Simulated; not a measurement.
# VSrNi2, HSE06: a self-consistent calculation at fixed positions

Program: an electronic-structure code (development build), plane waves with its own PAW datasets. The cell is a known structure type with other elements put in, at an estimated volume. It was generated, and needn't be a real material.

## Input

Lengths are in Å, energies in eV and positions fractional. Keys for the starting density, mixing and convergence are left out.

```yaml
crystal:
  lattice:
    - [2.02509449, 3.50756319, 0.0]
    - [-2.02509449, 3.50756319, 0.0]
    - [0.0, -2.33837513, 5.03388935]
  atoms:
    - { symbol: V, position: [0.5, 0.5, 0.5], spin: 2.0 }
    - { symbol: Sr, position: [0.0, 0.0, 0.0] }
    - { symbol: Ni, position: [0.1888, 0.1888, 0.5664], spin: -2.0 }
    - { symbol: Ni, position: [0.8112, 0.8112, 0.4336], spin: 2.0 }
kpoints:
  mp_grid: { grid: [5, 5, 4], shift: [0, 0, 0] }
magnetization:
  spin_polarized: true
scf:
  occupations: { method: fermi_dirac }
hamiltonian:
  pseudopotentials: { kind: paw }
  xc: hse06
basis:
  ecutwfc: 420
```

## Result

- Free energy: -18132.6297 eV per cell, -4533.1574 eV per atom (its zero depends on the PAW datasets)
- Energy extrapolated to zero smearing: -18132.6043 eV per cell
- Valence electrons: 59
- k-points at the start of the run: 33
- Spin: collinear
- Total spin moment of the cell: about 2.1 μB

Electrons near each atom are the smooth valence density's integral over a sphere (radii in Å: V 1.40, Sr 1.40, Ni 1.38). The spheres may overlap, only waves up to 11 Å⁻¹ are summed, and the values aren't ionic charges. The spin moments are the program's own, from other spheres that don't overlap.

| Atom | Electrons | Spin moment, μB |
|---|---|---|
| V 1 | 12.37 | 1.77 |
| Sr 2 | 8.14 | 0.03 |
| Ni 3 | 18.06 | -0.28 |
| Ni 4 | 18.06 | -0.28 |

Long-wave Fourier components of the smooth valence density, as its integral over the cell times exp(-iG·r), in electrons:

| h k l | d, Å | Re | Im |
|---|---|---|---|
| 0 0 1 | 5.034 | -33.3 | 0.00 |
| 0 1 0 | 3.417 | 7.22 | 0.00 |
| 1 1 -1 | 3.417 | 7.22 | 0.00 |
| 1 0 0 | 3.417 | 7.22 | 0.00 |
| 0 1 -1 | 3.181 | -6.62 | 0.00 |
| 1 0 -1 | 3.181 | -6.62 | 0.00 |
| 1 1 0 | 3.181 | -6.62 | 0.00 |
| 1 1 -2 | 2.570 | 11.9 | 0.00 |
| 0 1 1 | 2.570 | 11.9 | 0.00 |
| 1 0 1 | 2.570 | 11.9 | 0.00 |
| 0 0 2 | 2.517 | 27.4 | 0.00 |
| 0 1 -2 | 2.289 | 18.3 | 0.00 |
| 1 0 -2 | 2.289 | 18.3 | 0.00 |
| 1 1 1 | 2.289 | 18.3 | 0.00 |

This state isn't known to be the ground state.
